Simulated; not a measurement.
# Cs2RuIn, HSE06: a self-consistent calculation at fixed positions

Program: an electronic-structure code (development build), plane waves with its own PAW datasets. The cell is a known structure type with other elements put in, at an estimated volume. It was generated, and needn't be a real material.

## Input

Lengths are in Å, energies in eV and positions fractional. Keys for the starting density, mixing and convergence are left out.

```yaml
crystal:
  lattice:
    - [3.905152, 0.0, 0.0]
    - [0.0, 3.905152, 0.0]
    - [0.0, 0.0, 8.504777]
  atoms:
    - { symbol: Cs, position: [0.5, 0.5, 0.21628] }
    - { symbol: Cs, position: [0.5, 0.5, 0.78372] }
    - { symbol: Ru, position: [0.0, 0.0, 0.0] }
    - { symbol: In, position: [0.0, 0.0, 0.5] }
kpoints:
  mp_grid: { grid: [3, 3, 2], shift: [0, 0, 0] }
magnetization:
  spin_polarized: false
scf:
  occupations: { method: fermi_dirac }
hamiltonian:
  pseudopotentials: { kind: paw }
  xc: hse06
basis:
  ecutwfc: 420
```

## Result

The hybrid ran on the mesh above. Its free energy and density were then corrected to a 5×5×2 mesh, by adding the change that a PBE run showed between the two meshes.

- Free energy: -22827.9727 eV per cell, -5706.9932 eV per atom (its zero depends on the PAW datasets)
- Valence electrons: 47
- k-points at the start of the run: 6
- Spin: not polarised

Electrons near each atom are the smooth valence density's integral over a sphere (radii in Å: Cs 1.40, Ru 1.40, In 1.40). The spheres may overlap, only waves up to 11 Å⁻¹ are summed, and the values aren't ionic charges.

| Atom | Electrons |
|---|---|
| Cs 1 | 6.73 |
| Cs 2 | 6.73 |
| Ru 3 | 14.90 |
| In 4 | 11.32 |

Long-wave Fourier components of the smooth valence density, as its integral over the cell times exp(-iG·r), in electrons:

| h k l | d, Å | Re | Im |
|---|---|---|---|
| 0 0 1 | 8.505 | 6.28 | 0.00 |
| 0 0 2 | 4.252 | 12.9 | 0.00 |
| 0 1 0 | 3.905 | 12.0 | 0.00 |
| 1 0 0 | 3.905 | 12.0 | 0.00 |
| 0 1 1 | 3.549 | 0.97 | 0.00 |
| 0 1 -1 | 3.549 | 0.97 | 0.00 |
| 1 0 1 | 3.549 | 0.97 | 0.00 |
| 1 0 -1 | 3.549 | 0.97 | 0.00 |
| 0 1 2 | 2.876 | 21.5 | 0.00 |
| 0 1 -2 | 2.876 | 21.5 | 0.00 |
| 1 0 2 | 2.876 | 21.5 | 0.00 |
| 1 0 -2 | 2.876 | 21.5 | 0.00 |
| 0 0 3 | 2.835 | -1.26 | 0.00 |
| 1 1 0 | 2.761 | 20.9 | 0.00 |

This state isn't known to be the ground state.
